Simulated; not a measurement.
# Sb4Re2S4, PBE: a self-consistent calculation at fixed positions

Program: an electronic-structure code (development build), plane waves with its own PAW datasets. The cell is a known structure type with other elements put in, then strained and with its atoms displaced. It was generated, and needn't be a real material.

## Input

Lengths are in Å, energies in eV and positions fractional. Keys for the starting density, mixing and convergence are left out.

```yaml
crystal:
  lattice:
    - [-5.1e-05, 3.86571, -0.00242]
    - [5.241877, -1.932924, -0.010673]
    - [-0.021044, 1.93976, -11.022918]
  atoms:
    - { symbol: Sb, position: [0.977665, 0.735122, 0.814442] }
    - { symbol: Sb, position: [0.030765, 0.263763, 0.172259] }
    - { symbol: Sb, position: [0.822963, 0.232141, 0.610404] }
    - { symbol: Sb, position: [0.203005, 0.784292, 0.39302] }
    - { symbol: Re, position: [0.401726, 0.761945, 0.000465] }
    - { symbol: Re, position: [0.577989, 0.250972, 0.022343] }
    - { symbol: S, position: [0.183432, 0.192865, 0.761739] }
    - { symbol: S, position: [0.76545, 0.815886, 0.251987] }
    - { symbol: S, position: [0.576769, 0.773748, 0.595166] }
    - { symbol: S, position: [0.391571, 0.192088, 0.405167] }
kpoints:
  mp_grid: { grid: [5, 4, 2], shift: [0.5, 0.5, 0.0] }
magnetization:
  spin_polarized: false
scf:
  occupations: { method: fermi_dirac }
  lower_state_search: "off"
hamiltonian:
  pseudopotentials: { kind: paw }
  xc: pbe
basis:
  ecutwfc: 420
```

## Result

- Free energy: -51276.1961 eV per cell, -5127.6196 eV per atom (its zero depends on the PAW datasets)
- Energy extrapolated to zero smearing: -51276.0985 eV per cell
- Valence electrons: 114
- k-points at the start of the run: 20
- Spin: not polarised

Electrons near each atom are the smooth valence density's integral over a sphere (radii in Å: Sb 1.40, Re 1.40, S 1.32). The spheres may overlap, only waves up to 11 Å⁻¹ are summed, and the values aren't ionic charges.

| Atom | Electrons |
|---|---|
| Sb 1 | 13.06 |
| Sb 2 | 13.29 |
| Sb 3 | 13.05 |
| Sb 4 | 13.34 |
| Re 5 | 13.29 |
| Re 6 | 13.54 |
| S 7 | 5.38 |
| S 8 | 5.43 |
| S 9 | 5.33 |
| S 10 | 5.53 |

Long-wave Fourier components of the smooth valence density, as its integral over the cell times exp(-iG·r), in electrons:

| h k l | d, Å | Re | Im |
|---|---|---|---|
| 0 0 1 | 11.022 | 9.61 | -1.31 |
| 0 0 2 | 5.511 | 7.91 | -4.10 |
| 0 1 0 | 5.242 | 8.38 | -0.10 |
| 0 1 1 | 4.734 | -9.74 | -2.92 |
| 0 1 -1 | 4.733 | 0.38 | 0.16 |
| 0 1 2 | 3.799 | -31.5 | 1.52 |
| 0 1 -2 | 3.797 | 33.0 | -2.50 |
| 0 0 3 | 3.674 | 9.27 | -6.89 |
| 1 0 1 | 3.580 | -18.5 | 2.82 |
| 1 -1 1 | 3.579 | 9.45 | -0.20 |
| 1 -1 0 | 3.578 | -17.6 | 0.52 |
| 1 0 0 | 3.578 | 6.90 | -2.45 |
| 1 0 2 | 3.254 | -9.13 | -1.59 |
| 1 -1 2 | 3.254 | 7.98 | 0.15 |

This state isn't known to be the ground state.
